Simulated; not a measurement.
# Cr3O6, r2SCAN: a self-consistent calculation at fixed positions

Program: an electronic-structure code (development build), plane waves with its own PAW datasets. The cell is a crystal's, with a point defect. It was generated, and needn't be a real material.

## Input

Lengths are in Å, energies in eV and positions fractional. Keys for the starting density, mixing and convergence are left out.

```yaml
crystal:
  lattice:
    - [4.76111, -0.030487, 0.013076]
    - [-2.406958, 4.136273, 0.001079]
    - [0.029657, -2.739241, 4.356059]
  atoms:
    - { symbol: Cr, position: [0.342883, 0.714793, 0.033791], spin: 3.0 }
    - { symbol: Cr, position: [0.16981, 0.320843, 0.479167], spin: 3.0 }
    - { symbol: Cr, position: [0.70275, 0.270013, 0.909774], spin: 3.0 }
    - { symbol: O, position: [0.577646, 0.531302, 0.72706] }
    - { symbol: O, position: [0.212442, 0.785409, 0.706656] }
    - { symbol: O, position: [0.952475, 0.182464, 0.746199] }
    - { symbol: O, position: [0.397625, 0.476282, 0.238344] }
    - { symbol: O, position: [0.743789, 0.162316, 0.245533] }
    - { symbol: O, position: [0.032068, 0.793808, 0.208988] }
kpoints:
  mp_grid: { grid: [5, 5, 4], shift: [0.0, 0.0, 0.0] }
magnetization:
  spin_polarized: true
scf:
  occupations: { method: fermi_dirac }
hamiltonian:
  pseudopotentials: { kind: paw }
  xc: r2scan
total_charge: -1
basis:
  ecutwfc: 500
```

## Result

- Free energy: -13548.2675 eV per cell, -1505.3631 eV per atom (its zero depends on the PAW datasets)
- Energy extrapolated to zero smearing: -13548.2220 eV per cell
- Valence electrons: 79
- k-points at the start of the run: 51
- Spin: collinear
- Total spin moment of the cell: about 7.0 μB

Electrons near each atom are the smooth valence density's integral over a sphere (radii in Å: Cr 1.40, O 0.95). The spheres may overlap, only waves up to 11 Å⁻¹ are summed, and the values aren't ionic charges. The spin moments are the program's own, from other spheres that don't overlap.

| Atom | Electrons | Spin moment, μB |
|---|---|---|
| Cr 1 | 14.97 | 1.82 |
| Cr 2 | 15.28 | 1.78 |
| Cr 3 | 15.00 | 1.62 |
| O 4 | 5.75 | 0.04 |
| O 5 | 5.75 | -0.01 |
| O 6 | 6.04 | -0.01 |
| O 7 | 5.76 | -0.03 |
| O 8 | 5.82 | 0.01 |
| O 9 | 5.84 | 0.04 |

Long-wave Fourier components of the smooth valence density, as its integral over the cell times exp(-iG·r), in electrons:

| h k l | d, Å | Re | Im |
|---|---|---|---|
| 0 0 1 | 4.361 | 8.82 | 2.08 |
| 1 -1 0 | 3.949 | -9.50 | 13.1 |
| 0 1 -1 | 3.926 | -3.44 | 10.8 |
| 1 0 0 | 3.920 | -1.60 | -8.13 |
| 1 -1 1 | 3.506 | -16.2 | -8.37 |
| 0 1 0 | 3.493 | -10.6 | -8.03 |
| 1 0 -1 | 3.463 | -5.35 | 9.25 |
| 1 0 1 | 2.565 | -14.6 | 7.54 |
| 1 -1 -1 | 2.564 | -19.0 | -1.00 |
| 0 1 -2 | 2.557 | -19.6 | -2.47 |
| 1 -2 1 | 2.393 | 12.9 | -1.54 |
| 2 -1 0 | 2.380 | 11.2 | -6.68 |
| 1 1 -1 | 2.366 | 8.91 | -4.81 |
| 1 -1 2 | 2.216 | -3.42 | 5.14 |

A later search on this cell and these settings reached a state 13 meV per atom lower, so the state above isn't the ground state.
